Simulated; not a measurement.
# Sb2K2Mn2, r2SCAN: a self-consistent calculation at fixed positions

Program: an electronic-structure code (development build), plane waves with its own PAW datasets. The cell is a known structure type with other elements put in, at an estimated volume. It was generated, and needn't be a real material.

## Input

Lengths are in Å, energies in eV and positions fractional. Keys for the starting density, mixing and convergence are left out.

```yaml
crystal:
  lattice:
    - [4.590626, 0.0, 0.0]
    - [0.0, 4.590626, 0.0]
    - [0.0, 0.0, 8.209956]
  atoms:
    - { symbol: Sb, position: [0.0, 0.5, 0.178] }
    - { symbol: Sb, position: [0.5, 0.0, 0.822] }
    - { symbol: K, position: [0.0, 0.5, 0.646] }
    - { symbol: K, position: [0.5, 0.0, 0.354] }
    - { symbol: Mn, position: [0.0, 0.0, 0.0] }
    - { symbol: Mn, position: [0.5, 0.5, 0.0] }
kpoints:
  mp_grid: { grid: [4, 4, 3], shift: [0.5, 0.5, 0.5] }
magnetization:
  spin_polarized: false
scf:
  occupations: { method: cold, width: 0.2104 }
  lower_state_search: "off"
hamiltonian:
  pseudopotentials: { kind: paw }
  xc: r2scan
basis:
  ecutwfc: 500
```

## Result

- Free energy: -23888.9450 eV per cell, -3981.4908 eV per atom (its zero depends on the PAW datasets)
- Energy extrapolated to zero smearing: -23888.9653 eV per cell
- Valence electrons: 78
- k-points at the start of the run: 6
- Spin: not polarised

Electrons near each atom are the smooth valence density's integral over a sphere (radii in Å: Sb 1.40, K 1.40, Mn 1.40). The spheres may overlap, only waves up to 11 Å⁻¹ are summed, and the values aren't ionic charges.

| Atom | Electrons |
|---|---|
| Sb 1 | 13.21 |
| Sb 2 | 13.21 |
| K 3 | 7.84 |
| K 4 | 7.84 |
| Mn 5 | 14.21 |
| Mn 6 | 14.21 |

Long-wave Fourier components of the smooth valence density, as its integral over the cell times exp(-iG·r), in electrons:

| h k l | d, Å | Re | Im |
|---|---|---|---|
| 0 0 1 | 8.210 | 30.8 | 0.00 |
| 0 0 2 | 4.105 | 7.03 | 0.00 |
| 0 1 1 | 4.007 | 0.00 | 9.81 |
| 0 1 -1 | 4.007 | 0.00 | -9.81 |
| 1 0 1 | 4.007 | 0.00 | -9.81 |
| 1 0 -1 | 4.007 | 0.00 | 9.81 |
| 1 1 0 | 3.246 | -8.02 | 0.00 |
| 1 -1 0 | 3.246 | -8.02 | 0.00 |
| 0 1 2 | 3.060 | 0.00 | 24.0 |
| 0 1 -2 | 3.060 | 0.00 | -24.0 |
| 1 0 2 | 3.060 | 0.00 | -24.0 |
| 1 0 -2 | 3.060 | 0.00 | 24.0 |
| 1 1 1 | 3.019 | 19.3 | 0.00 |
| 1 1 -1 | 3.019 | 19.3 | 0.00 |

This state isn't known to be the ground state.
